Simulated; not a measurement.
# CsPbCl3B, PBE: a self-consistent calculation at fixed positions

Program: an electronic-structure code (development build), plane waves with its own PAW datasets. The cell is a crystal's, with a point defect. It was generated, and needn't be a real material.

## Input

Lengths are in Å, energies in eV and positions fractional. Keys for the starting density, mixing and convergence are left out.

```yaml
crystal:
  lattice:
    - [5.738379, -0.001382, 0.004682]
    - [-0.001382, 5.745415, 0.002585]
    - [0.004682, 0.002585, 5.749748]
  atoms:
    - { symbol: Cs, position: [0.986491, 0.990838, 0.995835] }
    - { symbol: Pb, position: [0.516683, 0.496622, 0.507246] }
    - { symbol: Cl, position: [0.496808, 0.49698, 0.008197] }
    - { symbol: Cl, position: [0.994149, 0.504422, 0.497653] }
    - { symbol: Cl, position: [0.501093, 0.00355, 0.503989] }
    - { symbol: B, position: [0.763315, 0.19934, 0.494397] }
kpoints:
  mp_grid: { grid: [3, 3, 3], shift: [0.0, 0.5, 0.0] }
magnetization:
  spin_polarized: true
scf:
  occupations: { method: fermi_dirac, width: 0.081 }
hamiltonian:
  pseudopotentials: { kind: paw }
  xc: pbe
total_charge: -2
basis:
  ecutwfc: 420
```

## Result

- Free energy: -20960.6031 eV per cell, -3493.4339 eV per atom (its zero depends on the PAW datasets)
- Energy extrapolated to zero smearing: -20960.5692 eV per cell
- Valence electrons: 49
- k-points at the start of the run: 14
- Spin: collinear
- Total spin moment of the cell: about 0.7 μB

Electrons near each atom are the smooth valence density's integral over a sphere (radii in Å: Cs 1.40, Pb 1.40, Cl 1.28, B 1.15). The spheres may overlap, only waves up to 11 Å⁻¹ are summed, and the values aren't ionic charges. The spin moments are the program's own, from other spheres that don't overlap.

| Atom | Electrons | Spin moment, μB |
|---|---|---|
| Cs 1 | 6.75 | 0.03 |
| Pb 2 | 12.26 | 0.01 |
| Cl 3 | 6.27 | 0.02 |
| Cl 4 | 6.33 | 0.03 |
| Cl 5 | 6.43 | 0.03 |
| B 6 | 2.90 | 0.19 |

Long-wave Fourier components of the smooth valence density, as its integral over the cell times exp(-iG·r), in electrons:

| h k l | d, Å | Re | Im |
|---|---|---|---|
| 0 0 1 | 5.750 | -13.8 | 0.35 |
| 0 1 0 | 5.745 | -10.2 | -2.38 |
| 1 0 0 | 5.738 | -10.6 | 4.43 |
| 0 1 1 | 4.066 | 8.66 | 2.33 |
| 1 0 1 | 4.065 | 9.07 | -3.17 |
| 0 1 -1 | 4.062 | 8.82 | 2.14 |
| 1 -1 0 | 4.061 | 7.59 | -0.52 |
| 1 1 0 | 4.059 | 12.0 | 0.64 |
| 1 0 -1 | 4.058 | 9.00 | -2.61 |
| 1 1 1 | 3.319 | 5.72 | 1.08 |
| 1 -1 1 | 3.318 | 8.99 | 1.00 |
| 1 -1 -1 | 3.316 | 8.86 | 0.46 |
| 1 1 -1 | 3.313 | 5.61 | 0.76 |
| 0 0 2 | 2.875 | 20.9 | -0.84 |

This state isn't known to be the ground state.
